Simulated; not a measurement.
# Al2N2O8, PBE: a self-consistent calculation at fixed positions

Program: an electronic-structure code (development build), plane waves with its own PAW datasets. The cell is a known structure type with other elements put in, then strained and with its atoms displaced. It was generated, and needn't be a real material.

## Input

Lengths are in Å, energies in eV and positions fractional. Keys for the starting density, mixing and convergence are left out.

```yaml
crystal:
  lattice:
    - [4.433225, 2.777762, -0.020303]
    - [4.339431, -2.628661, 0.011662]
    - [0.179844, 0.028406, -4.299033]
  atoms:
    - { symbol: Al, position: [0.267854, 0.228424, 0.494962] }
    - { symbol: Al, position: [0.761433, 0.736925, 0.501004] }
    - { symbol: "N", position: [0.777771, 0.195676, 0.001196] }
    - { symbol: "N", position: [0.223775, 0.768116, 0.992552] }
    - { symbol: O, position: [0.392879, 0.914617, 0.722277] }
    - { symbol: O, position: [0.069841, 0.635438, 0.313688] }
    - { symbol: O, position: [0.591028, 0.102443, 0.293244] }
    - { symbol: O, position: [0.882547, 0.406735, 0.667775] }
    - { symbol: O, position: [0.082604, 0.132813, 0.226872] }
    - { symbol: O, position: [0.913573, 0.883881, 0.766727] }
    - { symbol: O, position: [0.417344, 0.393647, 0.809478] }
    - { symbol: O, position: [0.588116, 0.586711, 0.197445] }
kpoints:
  mp_grid: { grid: [4, 4, 4], shift: [0.0, 0.5, 0.0] }
magnetization:
  spin_polarized: false
scf:
  occupations: { method: fermi_dirac }
  lower_state_search: "off"
hamiltonian:
  pseudopotentials: { kind: paw }
  xc: pbe
basis:
  ecutwfc: 420
```

## Result

- Free energy: -6359.1102 eV per cell, -529.9258 eV per atom (its zero depends on the PAW datasets)
- Energy extrapolated to zero smearing: -6358.9501 eV per cell
- Valence electrons: 64
- k-points at the start of the run: 32
- Spin: not polarised

Electrons near each atom are the smooth valence density's integral over a sphere (radii in Å: Al 1.40, N 1.02, O 0.95). The spheres may overlap, only waves up to 11 Å⁻¹ are summed, and the values aren't ionic charges.

| Atom | Electrons |
|---|---|
| Al 1 | 4.84 |
| Al 2 | 5.52 |
| N 3 | 4.29 |
| N 4 | 4.27 |
| O 5 | 5.68 |
| O 6 | 5.68 |
| O 7 | 5.71 |
| O 8 | 5.66 |
| O 9 | 5.51 |
| O 10 | 5.54 |
| O 11 | 5.41 |
| O 12 | 5.38 |

Long-wave Fourier components of the smooth valence density, as its integral over the cell times exp(-iG·r), in electrons:

| h k l | d, Å | Re | Im |
|---|---|---|---|
| 1 0 0 | 4.670 | 1.42 | 1.14 |
| 0 1 0 | 4.531 | 1.48 | -0.13 |
| 1 1 0 | 4.380 | 5.50 | 0.76 |
| 0 0 1 | 4.299 | 2.97 | -0.12 |
| 1 0 1 | 3.216 | -1.69 | -1.84 |
| 0 1 1 | 3.138 | -0.24 | 0.43 |
| 1 1 1 | 3.135 | 10.4 | 1.03 |
| 1 0 -1 | 3.112 | -2.87 | -0.37 |
| 0 1 -1 | 3.100 | 2.15 | -0.56 |
| 1 1 -1 | 3.005 | 9.91 | 0.48 |
| 1 -1 0 | 2.702 | -4.41 | -2.87 |
| 2 1 0 | 2.606 | -0.30 | 0.41 |
| 1 2 0 | 2.534 | -2.76 | 1.04 |
| 2 0 0 | 2.335 | 7.32 | 1.15 |

This state isn't known to be the ground state.
